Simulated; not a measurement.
# O8V2Gd2, PBE: a self-consistent calculation at fixed positions

Program: an electronic-structure code (development build), plane waves with its own PAW datasets. The cell matches entry 1527824 of the Crystallography Open Database, at 1.003 times its volume per atom.

## Input

Lengths are in Å, energies in eV and positions fractional. Keys for the starting density, mixing and convergence are left out.

```yaml
crystal:
  lattice:
    - [-3.598655, 3.598655, 3.168218]
    - [3.598655, -3.598655, 3.168218]
    - [3.598655, 3.598655, -3.168218]
  atoms:
    - { symbol: O, position: [0.54, 0.35, 0.19] }
    - { symbol: O, position: [0.1, 0.41, 0.31] }
    - { symbol: O, position: [0.16, 0.35, 0.81] }
    - { symbol: O, position: [0.1, 0.79, 0.69] }
    - { symbol: O, position: [0.21, 0.9, 0.31] }
    - { symbol: O, position: [0.65, 0.46, 0.81] }
    - { symbol: O, position: [0.59, 0.9, 0.69] }
    - { symbol: O, position: [0.65, 0.84, 0.19] }
    - { symbol: V, position: [0.5, 0.5, 0.0] }
    - { symbol: V, position: [0.25, 0.75, 0.5] }
    - { symbol: Gd, position: [0.0, 0.0, 0.0] }
    - { symbol: Gd, position: [0.75, 0.25, 0.5] }
kpoints:
  mp_grid: { grid: [4, 4, 4], shift: [0.5, 0.5, 0.5] }
magnetization:
  spin_polarized: false
scf:
  occupations: { method: fermi_dirac }
  lower_state_search: "off"
hamiltonian:
  pseudopotentials: { kind: paw }
  xc: pbe
basis:
  ecutwfc: 420
```

## Result

- Free energy: -29028.5006 eV per cell, -2419.0417 eV per atom (its zero depends on the PAW datasets)
- Energy extrapolated to zero smearing: -29027.6198 eV per cell
- Valence electrons: 110
- k-points at the start of the run: 11
- Spin: not polarised

Electrons near each atom are the smooth valence density's integral over a sphere (radii in Å: O 0.95, V 1.40, Gd 1.40). The spheres may overlap, only waves up to 11 Å⁻¹ are summed, and the values aren't ionic charges.

| Atom | Electrons |
|---|---|
| O 1 | 5.76 |
| O 2 | 5.76 |
| O 3 | 5.76 |
| O 4 | 5.76 |
| O 5 | 5.76 |
| O 6 | 5.76 |
| O 7 | 5.76 |
| O 8 | 5.76 |
| V 9 | 15.55 |
| V 10 | 15.55 |
| Gd 11 | 15.75 |
| Gd 12 | 15.75 |

Long-wave Fourier components of the smooth valence density, as its integral over the cell times exp(-iG·r), in electrons:

| h k l | d, Å | Re | Im |
|---|---|---|---|
| 0 1 0 | 4.756 | 0.29 | -0.29 |
| 0 1 -1 | 4.756 | 0.29 | 0.29 |
| 1 0 0 | 4.756 | 0.29 | 0.29 |
| 1 0 -1 | 4.756 | 0.29 | -0.29 |
| 1 -1 1 | 3.599 | 47.5 | 0.00 |
| 1 -1 -1 | 3.599 | 47.5 | 0.00 |
| 0 1 1 | 2.870 | -3.75 | -3.75 |
| 0 1 -2 | 2.870 | -3.75 | 3.75 |
| 1 0 1 | 2.870 | -3.75 | 3.75 |
| 1 0 -2 | 2.870 | -3.75 | -3.75 |
| 1 -2 0 | 2.870 | -3.75 | 3.75 |
| 1 -2 1 | 2.870 | -3.75 | -3.75 |
| 2 -1 0 | 2.870 | -3.75 | 3.75 |
| 2 -1 -1 | 2.870 | -3.75 | -3.75 |

This state isn't known to be the ground state.
